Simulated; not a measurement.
# Yb2P2, PBE: a self-consistent calculation at fixed positions

Program: an electronic-structure code (development build), plane waves with its own PAW datasets. The cell is strained, with displaced atoms. It was generated, and needn't be a real material.

## Input

Lengths are in Å, energies in eV and positions fractional. Keys for the starting density, mixing and convergence are left out.

```yaml
crystal:
  lattice:
    - [-2.708132, 5.428605, 2.696352]
    - [2.72554, -0.000311, 2.714382]
    - [2.735922, 2.733545, -0.010694]
  atoms:
    - { symbol: Yb, position: [0.252835, 0.720217, 0.518291] }
    - { symbol: Yb, position: [0.762444, 0.237173, 0.505272] }
    - { symbol: P, position: [0.010164, 0.022176, 0.99349] }
    - { symbol: P, position: [0.500126, 0.524792, 0.969185] }
kpoints:
  mp_grid: { grid: [3, 6, 6], shift: [0.0, 0.5, 0.0] }
magnetization:
  spin_polarized: false
scf:
  occupations: { method: fermi_dirac }
  lower_state_search: "off"
hamiltonian:
  pseudopotentials: { kind: paw }
  xc: pbe
basis:
  ecutwfc: 420
```

## Result

- Free energy: -29105.8938 eV per cell, -7276.4734 eV per atom (its zero depends on the PAW datasets)
- Energy extrapolated to zero smearing: -29105.7637 eV per cell
- Valence electrons: 58
- k-points at the start of the run: 54
- Spin: not polarised

Electrons near each atom are the smooth valence density's integral over a sphere (radii in Å: Yb 1.40, P 1.39). The spheres may overlap, only waves up to 11 Å⁻¹ are summed, and the values aren't ionic charges.

| Atom | Electrons |
|---|---|
| Yb 1 | 22.22 |
| Yb 2 | 22.16 |
| P 3 | 4.74 |
| P 4 | 4.68 |

Long-wave Fourier components of the smooth valence density, as its integral over the cell times exp(-iG·r), in electrons:

| h k l | d, Å | Re | Im |
|---|---|---|---|
| 1 0 0 | 6.257 | 1.29 | -0.33 |
| 1 0 1 | 3.297 | 0.42 | -0.54 |
| 0 1 1 | 3.290 | 0.43 | -0.30 |
| 0 1 0 | 3.281 | -1.81 | -0.21 |
| 0 0 1 | 3.159 | -29.6 | 3.00 |
| 1 -1 0 | 3.143 | -29.1 | 6.60 |
| 1 1 1 | 3.142 | -29.6 | -0.66 |
| 2 0 0 | 3.129 | -29.4 | 2.96 |
| 1 -1 -1 | 2.726 | 33.5 | -3.31 |
| 2 0 1 | 2.724 | 33.2 | -5.03 |
| 1 1 0 | 2.715 | 33.3 | 2.07 |
| 1 0 -1 | 2.503 | -2.04 | 0.05 |
| 2 -1 0 | 2.495 | -0.17 | -0.11 |
| 2 1 1 | 2.490 | -2.12 | -0.22 |

This state isn't known to be the ground state.
